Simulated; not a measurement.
# Lu2CaF8Zr, r2SCAN: a self-consistent calculation at fixed positions

Program: an electronic-structure code (development build), plane waves with its own PAW datasets. The cell is a slab in vacuum. It was generated, and needn't be a real material.

## Input

Lengths are in Å, energies in eV and positions fractional. Keys for the starting density, mixing and convergence are left out.

```yaml
crystal:
  lattice:
    - [6.868006, 0.0, 0.0]
    - [-0.27852, -10.44767, 0.0]
    - [0.0, 0.0, 19.03498639]
  atoms:
    - { symbol: Lu, position: [0.622248, 0.677268, 0.48911238] }
    - { symbol: Ca, position: [0.305979, 0.393853, 0.551363] }
    - { symbol: F, position: [0.899637, 0.732323, 0.44654616] }
    - { symbol: F, position: [0.822881, 0.050554, 0.53125134] }
    - { symbol: F, position: [0.619055, 0.512379, 0.55345384] }
    - { symbol: F, position: [0.556063, 0.830344, 0.545345] }
    - { symbol: F, position: [0.209883, 0.906964, 0.52713237] }
    - { symbol: F, position: [0.188679, 0.610065, 0.51314629] }
    - { symbol: F, position: [0.556731, 0.237771, 0.50274189] }
    - { symbol: F, position: [0.926581, 0.374274, 0.54918425] }
    - { symbol: Zr, position: [0.476577, 0.041579, 0.52619607] }
    - { symbol: Lu, position: [0.800603, 0.314413, 0.4580547] }
kpoints:
  mp_grid: { grid: [3, 2, 1], shift: [0.5, 0.0, 0.0] }
magnetization:
  spin_polarized: false
scf:
  occupations: { method: fermi_dirac }
  lower_state_search: "off"
hamiltonian:
  pseudopotentials: { kind: paw }
  xc: r2scan
efield:
  axis: 3
  dipole_correction: true
basis:
  ecutwfc: 500
```

## Result

- Free energy: -41989.5462 eV per cell, -3499.1288 eV per atom (its zero depends on the PAW datasets)
- Energy extrapolated to zero smearing: -41989.5001 eV per cell
- Valence electrons: 128
- k-points at the start of the run: 4
- Spin: not polarised

Electrons near each atom are the smooth valence density's integral over a sphere (radii in Å: Lu 1.40, Ca 1.40, F 0.96, Zr 1.40). The spheres may overlap, only waves up to 11 Å⁻¹ are summed, and the values aren't ionic charges.

| Atom | Electrons |
|---|---|
| Lu 1 | 22.89 |
| Ca 2 | 8.21 |
| F 3 | 6.67 |
| F 4 | 6.63 |
| F 5 | 6.73 |
| F 6 | 6.77 |
| F 7 | 6.62 |
| F 8 | 6.62 |
| F 9 | 6.80 |
| F 10 | 6.73 |
| Zr 11 | 9.61 |
| Lu 12 | 22.87 |

Long-wave Fourier components of the smooth valence density, as its integral over the cell times exp(-iG·r), in electrons:

| h k l | d, Å | Re | Im |
|---|---|---|---|
| 0 0 1 | 19.035 | -123 | 4.22 |
| 0 1 0 | 10.448 | -17.9 | -0.94 |
| 0 0 2 | 9.518 | 110 | -7.91 |
| 0 1 1 | 9.159 | 16.3 | 2.28 |
| 0 1 -1 | 9.159 | 17.5 | -1.75 |
| 0 1 2 | 7.036 | -13.0 | -2.37 |
| 0 1 -2 | 7.036 | -15.3 | 5.53 |
| 1 0 0 | 6.866 | -20.0 | 37.3 |
| 1 0 1 | 6.458 | 27.7 | -41.5 |
| 1 0 -1 | 6.458 | 12.0 | -30.3 |
| 0 0 3 | 6.345 | -91.1 | 10.6 |
| 1 -1 0 | 5.809 | -11.9 | 1.77 |
| 1 1 0 | 5.669 | 4.78 | -23.8 |
| 1 0 2 | 5.568 | -34.0 | 42.1 |

This state isn't known to be the ground state.
